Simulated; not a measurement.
# Ce2Hg2, PBE: a self-consistent calculation at fixed positions

Program: an electronic-structure code (development build), plane waves with its own PAW datasets. The cell matches entry 1525026 of the Crystallography Open Database, at 0.991 times its volume per atom.

## Input

Lengths are in Å, energies in eV and positions fractional. Keys for the starting density, mixing and convergence are left out.

```yaml
crystal:
  lattice:
    - [3.79666976, 3.79666976, 0.0]
    - [3.79666976, -3.79666976, 0.0]
    - [0.0, 0.0, 3.79666976]
  atoms:
    - { symbol: Ce, position: [0.0, 0.0, 0.0] }
    - { symbol: Ce, position: [0.5, 0.5, 0.0] }
    - { symbol: Hg, position: [0.0, 0.5, 0.5] }
    - { symbol: Hg, position: [0.5, 0.0, 0.5] }
kpoints:
  mp_grid: { grid: [4, 4, 5], shift: [0.5, 0.5, 0.5] }
magnetization:
  spin_polarized: true
scf:
  occupations: { method: gaussian, width: 0.0175 }
hamiltonian:
  pseudopotentials: { kind: paw }
  xc: pbe
basis:
  ecutwfc: 420
```

## Result

- Free energy: -40779.3115 eV per cell, -10194.8279 eV per atom (its zero depends on the PAW datasets)
- Energy extrapolated to zero smearing: -40779.3105 eV per cell
- Valence electrons: 64
- k-points at the start of the run: 40 (the crystal's symmetry wasn't imposed)
- Spin: collinear
- Total spin moment of the cell: about 2.8 μB

Electrons near each atom are the smooth valence density's integral over a sphere (radii in Å: Ce 1.40, Hg 1.40). The spheres may overlap, only waves up to 11 Å⁻¹ are summed, and the values aren't ionic charges. The spin moments are the program's own, from other spheres that don't overlap.

| Atom | Electrons | Spin moment, μB |
|---|---|---|
| Ce 1 | 9.33 | 1.09 |
| Ce 2 | 9.33 | 1.09 |
| Hg 3 | 18.68 | 0.04 |
| Hg 4 | 18.68 | 0.03 |

Long-wave Fourier components of the smooth valence density, as its integral over the cell times exp(-iG·r), in electrons:

| h k l | d, Å | Re | Im |
|---|---|---|---|
| 1 1 0 | 3.797 | -16.8 | 0.00 |
| 0 0 1 | 3.797 | -16.8 | 0.00 |
| 1 -1 0 | 3.797 | -16.8 | 0.00 |
| 0 2 0 | 2.685 | 29.9 | 0.00 |
| 1 1 1 | 2.685 | 29.9 | 0.00 |
| 1 1 -1 | 2.685 | 29.9 | 0.00 |
| 1 -1 1 | 2.685 | 29.9 | 0.00 |
| 1 -1 -1 | 2.685 | 29.9 | 0.00 |
| 2 0 0 | 2.685 | 29.9 | 0.00 |
| 0 2 1 | 2.192 | -13.1 | 0.00 |
| 0 2 -1 | 2.192 | -13.1 | 0.00 |
| 2 0 1 | 2.192 | -13.1 | 0.00 |
| 2 0 -1 | 2.192 | -13.1 | 0.00 |
| 2 2 0 | 1.898 | 16.6 | 0.00 |

This state isn't known to be the ground state. An open f shell has many self-consistent states, and a run often ends in a higher one.
